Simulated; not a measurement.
# Mg4Ce4, a composed functional: a self-consistent calculation at fixed positions

Program: an electronic-structure code (development build), plane waves with its own PAW datasets. The cell is strained, with displaced atoms. It was generated, and needn't be a real material.

## Input

Lengths are in Å, energies in eV and positions fractional. Keys for the starting density, mixing and convergence are left out.

```yaml
crystal:
  lattice:
    - [7.807592, -0.001129, -0.001916]
    - [-0.001129, 7.812167, -0.000926]
    - [-0.000958, -0.000463, 3.904656]
  atoms:
    - { symbol: Mg, position: [0.0052, 0.975138, 0.133508] }
    - { symbol: Mg, position: [0.002857, 0.536429, 0.895874] }
    - { symbol: Mg, position: [0.51183, 0.027378, 0.953239] }
    - { symbol: Mg, position: [0.515456, 0.486543, 0.96008] }
    - { symbol: Ce, position: [0.268388, 0.199102, 0.463055] }
    - { symbol: Ce, position: [0.283402, 0.770001, 0.634971] }
    - { symbol: Ce, position: [0.740508, 0.255646, 0.50784] }
    - { symbol: Ce, position: [0.744005, 0.748244, 0.540416] }
kpoints:
  mp_grid: { grid: [3, 3, 5], shift: [0.0, 0.0, 0.5] }
magnetization:
  spin_polarized: false
scf:
  occupations: { method: fermi_dirac }
  lower_state_search: "off"
hamiltonian:
  pseudopotentials: { kind: paw }
  xc: { exchange: b88, correlation: pbe }
basis:
  ecutwfc: 420
```

## Result

- Free energy: -34104.6209 eV per cell, -4263.0776 eV per atom (its zero depends on the PAW datasets)
- Energy extrapolated to zero smearing: -34104.0765 eV per cell
- Valence electrons: 88
- k-points at the start of the run: 23
- Spin: not polarised

Electrons near each atom are the smooth valence density's integral over a sphere (radii in Å: Mg 1.40, Ce 1.40). The spheres may overlap, only waves up to 11 Å⁻¹ are summed, and the values aren't ionic charges.

| Atom | Electrons |
|---|---|
| Mg 1 | 8.96 |
| Mg 2 | 8.92 |
| Mg 3 | 9.10 |
| Mg 4 | 8.97 |
| Ce 5 | 9.36 |
| Ce 6 | 9.37 |
| Ce 7 | 9.34 |
| Ce 8 | 9.35 |

Long-wave Fourier components of the smooth valence density, as its integral over the cell times exp(-iG·r), in electrons:

| h k l | d, Å | Re | Im |
|---|---|---|---|
| 0 1 0 | 7.812 | 4.09 | 1.65 |
| 1 0 0 | 7.808 | -4.28 | 1.40 |
| 1 -1 0 | 5.523 | -0.83 | -9.60 |
| 1 1 0 | 5.522 | 0.16 | 0.36 |
| 0 2 0 | 3.906 | 5.37 | -4.43 |
| 0 0 1 | 3.905 | 3.32 | 8.65 |
| 2 0 0 | 3.904 | 6.14 | -0.62 |
| 1 -2 0 | 3.494 | 3.85 | -0.90 |
| 0 1 -1 | 3.493 | 3.32 | 11.7 |
| 1 0 -1 | 3.493 | -2.20 | 4.91 |
| 1 2 0 | 3.493 | -0.52 | -0.26 |
| 2 -1 0 | 3.493 | -0.57 | -0.19 |
| 0 1 1 | 3.492 | -9.25 | -7.72 |
| 2 1 0 | 3.492 | -3.57 | 1.97 |

This state isn't known to be the ground state.
